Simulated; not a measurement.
# Cs2Co2Cl6, a composed functional: a self-consistent calculation at fixed positions

Program: an electronic-structure code (development build), plane waves with its own PAW datasets. The cell is strained, with displaced atoms. It was generated, and needn't be a real material.

## Input

Lengths are in Å, energies in eV and positions fractional. Keys for the starting density, mixing and convergence are left out.

```yaml
crystal:
  lattice:
    - [7.010135, -0.051291, 0.015244]
    - [-3.549487, 6.194911, -0.053689]
    - [0.012767, -0.044548, 5.786719]
  atoms:
    - { symbol: Cs, position: [0.339122, 0.681562, 0.750473] }
    - { symbol: Cs, position: [0.653477, 0.332118, 0.218584] }
    - { symbol: Co, position: [0.01598, 0.01484, 0.000613] }
    - { symbol: Co, position: [0.983819, 0.992565, 0.467375] }
    - { symbol: Cl, position: [0.136324, 0.826453, 0.222433] }
    - { symbol: Cl, position: [0.333126, 0.166419, 0.784805] }
    - { symbol: Cl, position: [0.152531, 0.323756, 0.240699] }
    - { symbol: Cl, position: [0.839645, 0.156633, 0.760552] }
    - { symbol: Cl, position: [0.672762, 0.858332, 0.255179] }
    - { symbol: Cl, position: [0.839541, 0.68245, 0.758212] }
kpoints:
  mp_grid: { grid: [3, 3, 3], shift: [0.0, 0.0, 0.0] }
magnetization:
  spin_polarized: false
scf:
  occupations: { method: fermi_dirac, width: 0.0209 }
  lower_state_search: "off"
hamiltonian:
  pseudopotentials: { kind: paw }
  xc: { exchange: pbe, correlation: pbe }
basis:
  ecutwfc: 420
```

## Result

- Free energy: -28080.5942 eV per cell, -2808.0594 eV per atom (its zero depends on the PAW datasets)
- Energy extrapolated to zero smearing: -28080.5778 eV per cell
- Valence electrons: 94
- k-points at the start of the run: 14
- Spin: not polarised

Electrons near each atom are the smooth valence density's integral over a sphere (radii in Å: Cs 1.40, Co 1.39, Cl 1.28). The spheres may overlap, only waves up to 11 Å⁻¹ are summed, and the values aren't ionic charges.

| Atom | Electrons |
|---|---|
| Cs 1 | 6.71 |
| Cs 2 | 6.71 |
| Co 3 | 16.56 |
| Co 4 | 16.36 |
| Cl 5 | 6.24 |
| Cl 6 | 6.22 |
| Cl 7 | 6.23 |
| Cl 8 | 6.21 |
| Cl 9 | 6.25 |
| Cl 10 | 6.20 |

Long-wave Fourier components of the smooth valence density, as its integral over the cell times exp(-iG·r), in electrons:

| h k l | d, Å | Re | Im |
|---|---|---|---|
| 0 1 0 | 6.168 | 32.7 | -0.59 |
| 1 -1 0 | 6.133 | 31.4 | 0.78 |
| 1 0 0 | 6.057 | 31.5 | 0.69 |
| 0 0 1 | 5.786 | 4.74 | -3.08 |
| 0 1 -1 | 4.252 | 1.67 | -0.77 |
| 1 -1 1 | 4.232 | -0.02 | -6.29 |
| 1 0 -1 | 4.192 | -0.68 | 0.13 |
| 0 1 1 | 4.189 | -0.53 | -6.11 |
| 1 -1 -1 | 4.185 | 0.37 | -0.31 |
| 1 0 1 | 4.176 | 1.27 | -7.21 |
| 1 -2 0 | 3.570 | 26.2 | 3.02 |
| 1 1 0 | 3.525 | 25.7 | 1.09 |
| 2 -1 0 | 3.505 | 26.0 | 0.78 |
| 0 2 0 | 3.084 | 10.8 | -0.62 |

This state isn't known to be the ground state.
